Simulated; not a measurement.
# N3Ca3C, PBE: a self-consistent calculation at fixed positions

Program: an electronic-structure code (development build), plane waves with its own PAW datasets. The cell is a known structure type with other elements put in, then strained and with its atoms displaced. It was generated, and needn't be a real material.

## Input

Lengths are in Å, energies in eV and positions fractional. Keys for the starting density, mixing and convergence are left out.

```yaml
crystal:
  lattice:
    - [3.541602, -0.020261, 0.026799]
    - [-0.020261, 3.623298, 0.01374]
    - [0.062014, 0.031795, 8.260097]
  atoms:
    - { symbol: "N", position: [0.029051, 0.006196, 0.350993] }
    - { symbol: "N", position: [0.951895, 0.014213, 0.671094] }
    - { symbol: Ca, position: [0.56238, 0.488713, 0.282586] }
    - { symbol: Ca, position: [0.471473, 0.534496, 0.731213] }
    - { symbol: "N", position: [0.5113, 0.472113, 0.996102] }
    - { symbol: Ca, position: [0.017944, 0.963881, 0.99958] }
    - { symbol: C, position: [0.01274, 0.981311, 0.497628] }
kpoints:
  mp_grid: { grid: [5, 5, 2], shift: [0.0, 0.5, 0.0] }
magnetization:
  spin_polarized: false
scf:
  occupations: { method: fermi_dirac }
  lower_state_search: "off"
hamiltonian:
  pseudopotentials: { kind: paw }
  xc: pbe
basis:
  ecutwfc: 420
```

## Result

- Free energy: -6857.4014 eV per cell, -979.6288 eV per atom (its zero depends on the PAW datasets)
- Energy extrapolated to zero smearing: -6857.3559 eV per cell
- Valence electrons: 49
- k-points at the start of the run: 26
- Spin: not polarised

Electrons near each atom are the smooth valence density's integral over a sphere (radii in Å: N 1.02, Ca 1.40, C 1.06). The spheres may overlap, only waves up to 11 Å⁻¹ are summed, and the values aren't ionic charges.

| Atom | Electrons |
|---|---|
| N 1 | 5.35 |
| N 2 | 4.93 |
| Ca 3 | 8.59 |
| Ca 4 | 8.69 |
| N 5 | 4.74 |
| Ca 6 | 8.57 |
| C 7 | 4.75 |

Long-wave Fourier components of the smooth valence density, as its integral over the cell times exp(-iG·r), in electrons:

| h k l | d, Å | Re | Im |
|---|---|---|---|
| 0 0 1 | 8.259 | 2.33 | 0.64 |
| 0 0 2 | 4.130 | -2.55 | 1.88 |
| 0 1 0 | 3.623 | -0.23 | 1.51 |
| 1 0 0 | 3.541 | 0.06 | 1.11 |
| 0 1 1 | 3.327 | -3.82 | 0.73 |
| 0 1 -1 | 3.308 | -0.70 | 0.37 |
| 1 0 1 | 3.273 | -0.32 | -1.08 |
| 1 0 -1 | 3.237 | -3.93 | -0.28 |
| 0 0 3 | 2.753 | 17.8 | -1.79 |
| 0 1 2 | 2.734 | 11.2 | -0.20 |
| 0 1 -2 | 2.713 | 10.5 | 0.84 |
| 1 0 2 | 2.708 | 10.9 | -2.06 |
| 1 0 -2 | 2.668 | 10.2 | -1.47 |
| 1 -1 0 | 2.547 | 23.6 | -2.27 |

This state isn't known to be the ground state.
